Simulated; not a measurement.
# P2Zn4N6, PBE: a self-consistent calculation at fixed positions

Program: an electronic-structure code (development build), plane waves with its own PAW datasets. The cell is a known structure type with other elements put in, then strained and with its atoms displaced. It was generated, and needn't be a real material.

## Input

Lengths are in Å, energies in eV and positions fractional. Keys for the starting density, mixing and convergence are left out.

```yaml
crystal:
  lattice:
    - [4.946761, 2.858163, 0.012277]
    - [4.944869, -2.854888, 0.00853]
    - [-0.010113, -0.003154, -4.819168]
  atoms:
    - { symbol: P, position: [0.361578, 0.627509, 0.01505] }
    - { symbol: P, position: [0.615871, 0.36331, 0.49672] }
    - { symbol: Zn, position: [0.983021, 0.352189, 0.06947] }
    - { symbol: Zn, position: [0.016618, 0.66007, 0.562366] }
    - { symbol: Zn, position: [0.650359, 0.026514, 0.074083] }
    - { symbol: Zn, position: [0.368245, 0.967162, 0.565928] }
    - { symbol: "N", position: [0.32386, 0.670637, 0.615075] }
    - { symbol: "N", position: [0.667613, 0.34536, 0.11078] }
    - { symbol: "N", position: [0.909196, 0.388973, 0.591779] }
    - { symbol: "N", position: [0.097258, 0.586973, 0.095103] }
    - { symbol: "N", position: [0.595701, 0.120267, 0.583948] }
    - { symbol: "N", position: [0.388813, 0.914063, 0.09363] }
kpoints:
  mp_grid: { grid: [4, 4, 4], shift: [0.0, 0.0, 0.0] }
magnetization:
  spin_polarized: false
scf:
  occupations: { method: fermi_dirac }
  lower_state_search: "off"
hamiltonian:
  pseudopotentials: { kind: paw }
  xc: pbe
basis:
  ecutwfc: 420
```

## Result

- Free energy: -17090.0136 eV per cell, -1424.1678 eV per atom (its zero depends on the PAW datasets)
- Energy extrapolated to zero smearing: -17090.0135 eV per cell
- Valence electrons: 88
- k-points at the start of the run: 36
- Spin: not polarised

Electrons near each atom are the smooth valence density's integral over a sphere (radii in Å: P 1.39, Zn 1.40, N 1.02). The spheres may overlap, only waves up to 11 Å⁻¹ are summed, and the values aren't ionic charges.

| Atom | Electrons |
|---|---|
| P 1 | 6.29 |
| P 2 | 6.78 |
| Zn 3 | 12.11 |
| Zn 4 | 11.86 |
| Zn 5 | 11.72 |
| Zn 6 | 11.81 |
| N 7 | 5.18 |
| N 8 | 5.22 |
| N 9 | 4.87 |
| N 10 | 5.09 |
| N 11 | 5.23 |
| N 12 | 4.94 |

Long-wave Fourier components of the smooth valence density, as the integral over the cell of the density times exp(-iG·r), in electrons:

| h k l | d, Å | Re | Im |
|---|---|---|---|
| 1 0 0 | 4.949 | -0.78 | -0.15 |
| 1 1 0 | 4.946 | -9.98 | 1.06 |
| 0 1 0 | 4.946 | -0.55 | -0.40 |
| 0 0 1 | 4.819 | -0.59 | -1.42 |
| 1 1 -1 | 3.459 | -0.62 | -1.70 |
| 1 0 -1 | 3.458 | -5.12 | 9.11 |
| 0 1 -1 | 3.453 | 5.66 | -10.9 |
| 0 1 1 | 3.450 | -7.40 | -10.6 |
| 1 0 1 | 3.447 | 7.01 | 8.74 |
| 1 1 1 | 3.444 | -0.24 | -0.19 |
| 2 1 0 | 2.857 | -18.1 | 0.51 |
| 1 -1 0 | 2.857 | -40.0 | -0.15 |
| 1 2 0 | 2.855 | -17.2 | 0.00 |
| 2 0 0 | 2.474 | 12.2 | 0.12 |

This state isn't known to be the ground state.
